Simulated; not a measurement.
# CeC, a composed functional: a self-consistent calculation at fixed positions

Program: an electronic-structure code (development build), plane waves with its own PAW datasets. The cell is a known structure type with other elements put in, at an estimated volume. It was generated, and needn't be a real material.

## Input

Lengths are in Å, energies in eV and positions fractional. Keys for the starting density, mixing and convergence are left out.

```yaml
crystal:
  lattice:
    - [0.0, 2.656695, 2.656695]
    - [2.656695, 0.0, 2.656695]
    - [2.656695, 2.656695, 0.0]
  atoms:
    - { symbol: Ce, position: [0.0, 0.0, 0.0] }
    - { symbol: C, position: [0.5, 0.5, 0.5] }
kpoints:
  mp_grid: { grid: [4, 4, 4], shift: [0, 0, 0] }
magnetization:
  spin_polarized: false
scf:
  occupations: { method: fermi_dirac }
hamiltonian:
  pseudopotentials: { kind: paw }
  xc:
    exchange: hjs_pbesol
    correlation: pbesol
    exx: { coeff: 0.195, omega: 0.258 }
basis:
  ecutwfc: 420
```

## Result

The hybrid ran on the mesh above. Its free energy and density were then corrected to a 6×6×6 mesh, by adding the change that a PBEsol run showed between the two meshes.

- Free energy: -6753.5907 eV per cell, -3376.7954 eV per atom (its zero depends on the PAW datasets)
- Valence electrons: 16
- k-points at the start of the run: 8
- Spin: not polarised

Electrons near each atom are the smooth valence density's integral over a sphere (radii in Å: Ce 1.40, C 1.06). The spheres may overlap, only waves up to 11 Å⁻¹ are summed, and the values aren't ionic charges.

| Atom | Electrons |
|---|---|
| Ce 1 | 9.22 |
| C 2 | 3.54 |

Long-wave Fourier components of the smooth valence density, as its integral over the cell times exp(-iG·r), in electrons:

| h k l | d, Å | Re | Im |
|---|---|---|---|
| 0 0 1 | 3.068 | 2.14 | 0.00 |
| 0 1 0 | 3.068 | 2.14 | 0.00 |
| 1 0 0 | 3.068 | 2.14 | 0.00 |
| 1 1 1 | 3.068 | 2.14 | 0.00 |
| 0 1 1 | 2.657 | 5.55 | 0.00 |
| 1 0 1 | 2.657 | 5.55 | 0.00 |
| 1 1 0 | 2.657 | 5.55 | 0.00 |
| 0 1 -1 | 1.879 | 1.86 | 0.00 |
| 1 0 -1 | 1.879 | 1.86 | 0.00 |
| 1 1 2 | 1.879 | 1.86 | 0.00 |
| 1 2 1 | 1.879 | 1.86 | 0.00 |
| 1 -1 0 | 1.879 | 1.86 | 0.00 |
| 2 1 1 | 1.879 | 1.86 | 0.00 |
| 0 1 2 | 1.602 | -0.41 | 0.00 |

This state isn't known to be the ground state.
